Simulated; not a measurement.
# CoCl2, r2SCAN0: a self-consistent calculation at fixed positions

Program: an electronic-structure code (development build), plane waves with its own PAW datasets. The cell is a known structure type with other elements put in, then strained and with its atoms displaced. It was generated, and needn't be a real material.

## Input

Lengths are in Å, energies in eV and positions fractional. Keys for the starting density, mixing and convergence are left out.

```yaml
crystal:
  lattice:
    - [3.565244, 0.00307, -0.00216]
    - [-1.779964, 3.069061, 0.000496]
    - [-0.003589, -0.001121, 5.883322]
  atoms:
    - { symbol: Co, position: [0.015098, 0.031671, 0.001647], spin: 3.0 }
    - { symbol: Cl, position: [0.352123, 0.698342, 0.244808] }
    - { symbol: Cl, position: [0.696327, 0.355336, 0.751348] }
kpoints:
  mp_grid: { grid: [4, 4, 2], shift: [0, 0, 0] }
magnetization:
  spin_polarized: true
scf:
  occupations: { method: gaussian, width: 0.1037 }
hamiltonian:
  pseudopotentials: { kind: paw }
  xc: r2scan0
basis:
  ecutwfc: 500
```

## Result

The hybrid ran on the mesh above. Its free energy and density were then corrected to a 6×6×3 mesh, by adding the change that an r2SCAN run showed between the two meshes.

- Free energy: -7299.9731 eV per cell, -2433.3244 eV per atom (its zero depends on the PAW datasets)
- Valence electrons: 31
- k-points at the start of the run: 20
- Spin: collinear
- Total spin moment of the cell: about 3.0 μB

Electrons near each atom are the smooth valence density's integral over a sphere (radii in Å: Co 1.39, Cl 1.28). The spheres may overlap, only waves up to 11 Å⁻¹ are summed, and the values aren't ionic charges. The spin moments are the program's own, from other spheres that don't overlap.

| Atom | Electrons | Spin moment, μB |
|---|---|---|
| Co 1 | 15.85 | 2.75 |
| Cl 2 | 6.27 | 0.09 |
| Cl 3 | 6.26 | 0.09 |

Long-wave Fourier components of the smooth valence density, as its integral over the cell times exp(-iG·r), in electrons:

| h k l | d, Å | Re | Im |
|---|---|---|---|
| 0 0 1 | 5.883 | 15.5 | -0.14 |
| 1 0 0 | 3.086 | 9.08 | -0.66 |
| 1 -1 0 | 3.081 | 8.40 | 1.24 |
| 0 1 0 | 3.071 | 8.87 | -1.90 |
| 0 0 2 | 2.942 | 5.51 | -0.42 |
| 1 0 -1 | 2.734 | 17.0 | -1.85 |
| 1 0 1 | 2.731 | 6.37 | -0.47 |
| 1 -1 -1 | 2.730 | 6.59 | 1.34 |
| 1 -1 1 | 2.728 | 16.7 | 1.25 |
| 0 1 -1 | 2.723 | 6.28 | -1.25 |
| 0 1 1 | 2.722 | 16.7 | -3.26 |
| 1 0 -2 | 2.131 | 11.9 | -1.06 |
| 1 -1 -2 | 2.128 | 11.7 | 1.26 |
| 1 0 2 | 2.128 | 11.4 | -1.34 |

This state isn't known to be the ground state.
